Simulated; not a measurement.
# W3, PBE0: a self-consistent calculation at fixed positions

Program: an electronic-structure code (development build), plane waves with its own PAW datasets. The cell is a known structure type with other elements put in, then strained and with its atoms displaced. It was generated, and needn't be a real material.

## Input

Lengths are in Å, energies in eV and positions fractional. Keys for the starting density, mixing and convergence are left out.

```yaml
crystal:
  lattice:
    - [-0.007515, 3.342165, -0.003395]
    - [3.219785, -0.007515, -0.033191]
    - [1.647083, 1.671514, -4.145694]
  atoms:
    - { symbol: W, position: [0.354869, 0.324477, 0.334601] }
    - { symbol: W, position: [0.675697, 0.655149, 0.671447] }
    - { symbol: W, position: [0.98469, 0.979527, 0.00642] }
kpoints:
  mp_grid: { grid: [4, 4, 3], shift: [0, 0, 0] }
magnetization:
  spin_polarized: false
scf:
  occupations: { method: gaussian, width: 0.0636 }
hamiltonian:
  pseudopotentials: { kind: paw }
  xc: pbe0
basis:
  ecutwfc: 420
```

## Result

The hybrid ran on the mesh above. Its free energy and density were then corrected to a 6×6×4 mesh, by adding the change that a PBE run showed between the two meshes.

- Free energy: -31148.2496 eV per cell, -10382.7499 eV per atom (its zero depends on the PAW datasets)
- Valence electrons: 42
- k-points at the start of the run: 26
- Spin: not polarised

Electrons near each atom are the smooth valence density's integral over a sphere (radii in Å: W 1.40). The spheres may overlap, only waves up to 11 Å⁻¹ are summed, and the values aren't ionic charges.

| Atom | Electrons |
|---|---|
| W 1 | 12.93 |
| W 2 | 12.91 |
| W 3 | 12.94 |

Long-wave Fourier components of the smooth valence density, as its integral over the cell times exp(-iG·r), in electrons:

| h k l | d, Å | Re | Im |
|---|---|---|---|
| 0 0 1 | 4.127 | 0.18 | -0.21 |
| 1 0 1 | 3.100 | 0.42 | 1.29 |
| 1 0 0 | 3.095 | -0.52 | 1.53 |
| 0 1 1 | 3.020 | -0.06 | 0.33 |
| 0 1 0 | 2.979 | -0.15 | 0.47 |
| 1 -1 0 | 2.324 | 15.2 | -1.79 |
| 1 1 1 | 2.313 | 15.1 | 0.41 |
| 1 0 2 | 2.126 | 12.9 | -1.09 |
| 1 0 -1 | 2.122 | 12.8 | -0.08 |
| 0 1 2 | 2.113 | 12.8 | 0.43 |
| 0 1 -1 | 2.071 | 12.2 | 1.36 |
| 0 0 2 | 2.063 | -0.17 | -0.17 |
| 1 -1 -1 | 2.036 | 0.34 | 0.55 |
| 1 1 2 | 2.032 | -0.21 | 0.86 |

This state isn't known to be the ground state.
